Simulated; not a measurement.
# V2O8Mo, PBE: a self-consistent calculation at fixed positions

Program: an electronic-structure code (development build), plane waves with its own PAW datasets. The cell is strained, with displaced atoms. It was generated, and needn't be a real material.

## Input

Lengths are in Å, energies in eV and positions fractional. Keys for the starting density, mixing and convergence are left out.

```yaml
crystal:
  lattice:
    - [-0.025914, 3.573085, 0.021182]
    - [9.492359, -1.855979, -0.032114]
    - [0.009164, -0.024166, -3.993182]
  atoms:
    - { symbol: V, position: [0.208273, 0.375374, 0.058343] }
    - { symbol: V, position: [0.786994, 0.623485, 0.004561] }
    - { symbol: O, position: [0.236964, 0.379644, 0.481117] }
    - { symbol: O, position: [0.804733, 0.633299, 0.482479] }
    - { symbol: O, position: [0.109467, 0.205229, 0.897646] }
    - { symbol: O, position: [0.876004, 0.810937, 0.899375] }
    - { symbol: Mo, position: [0.985814, 0.003106, 0.03882] }
    - { symbol: O, position: [0.660123, 0.407815, 0.880206] }
    - { symbol: O, position: [0.238316, 0.595094, 0.893341] }
    - { symbol: O, position: [0.969298, 0.983926, 0.464955] }
    - { symbol: O, position: [0.432361, 0.975916, 0.079271] }
kpoints:
  mp_grid: { grid: [5, 2, 5], shift: [0.0, 0.0, 0.5] }
magnetization:
  spin_polarized: false
scf:
  occupations: { method: fermi_dirac }
  lower_state_search: "off"
hamiltonian:
  pseudopotentials: { kind: paw }
  xc: pbe
basis:
  ecutwfc: 420
```

## Result

- Free energy: -15319.4463 eV per cell, -1392.6769 eV per atom (its zero depends on the PAW datasets)
- Energy extrapolated to zero smearing: -15319.4354 eV per cell
- Valence electrons: 88
- k-points at the start of the run: 26
- Spin: not polarised

Electrons near each atom are the smooth valence density's integral over a sphere (radii in Å: V 1.40, O 0.95, Mo 1.40). The spheres may overlap, only waves up to 11 Å⁻¹ are summed, and the values aren't ionic charges.

| Atom | Electrons |
|---|---|
| V 1 | 14.04 |
| V 2 | 13.46 |
| O 3 | 5.62 |
| O 4 | 5.51 |
| O 5 | 5.73 |
| O 6 | 5.71 |
| Mo 7 | 14.39 |
| O 8 | 5.70 |
| O 9 | 5.72 |
| O 10 | 5.77 |
| O 11 | 5.94 |

Long-wave Fourier components of the smooth valence density, as its integral over the cell times exp(-iG·r), in electrons:

| h k l | d, Å | Re | Im |
|---|---|---|---|
| 0 1 0 | 9.479 | -6.99 | 1.43 |
| 0 2 0 | 4.739 | 16.3 | 3.10 |
| 0 0 1 | 3.993 | 32.8 | 1.89 |
| 0 1 1 | 3.686 | -2.73 | -5.48 |
| 0 1 -1 | 3.674 | 0.15 | 5.82 |
| 1 -1 0 | 3.520 | 28.5 | -0.56 |
| 1 0 0 | 3.502 | 20.2 | -1.02 |
| 0 3 0 | 3.159 | 28.8 | 3.36 |
| 1 -2 0 | 3.130 | -12.0 | 2.91 |
| 1 1 0 | 3.091 | -10.7 | 2.46 |
| 0 2 1 | 3.060 | 7.09 | -7.09 |
| 0 2 -1 | 3.047 | 1.25 | 6.70 |
| 1 -1 -1 | 2.657 | 3.30 | -0.51 |
| 1 0 -1 | 2.647 | 7.39 | -2.03 |

This state isn't known to be the ground state.
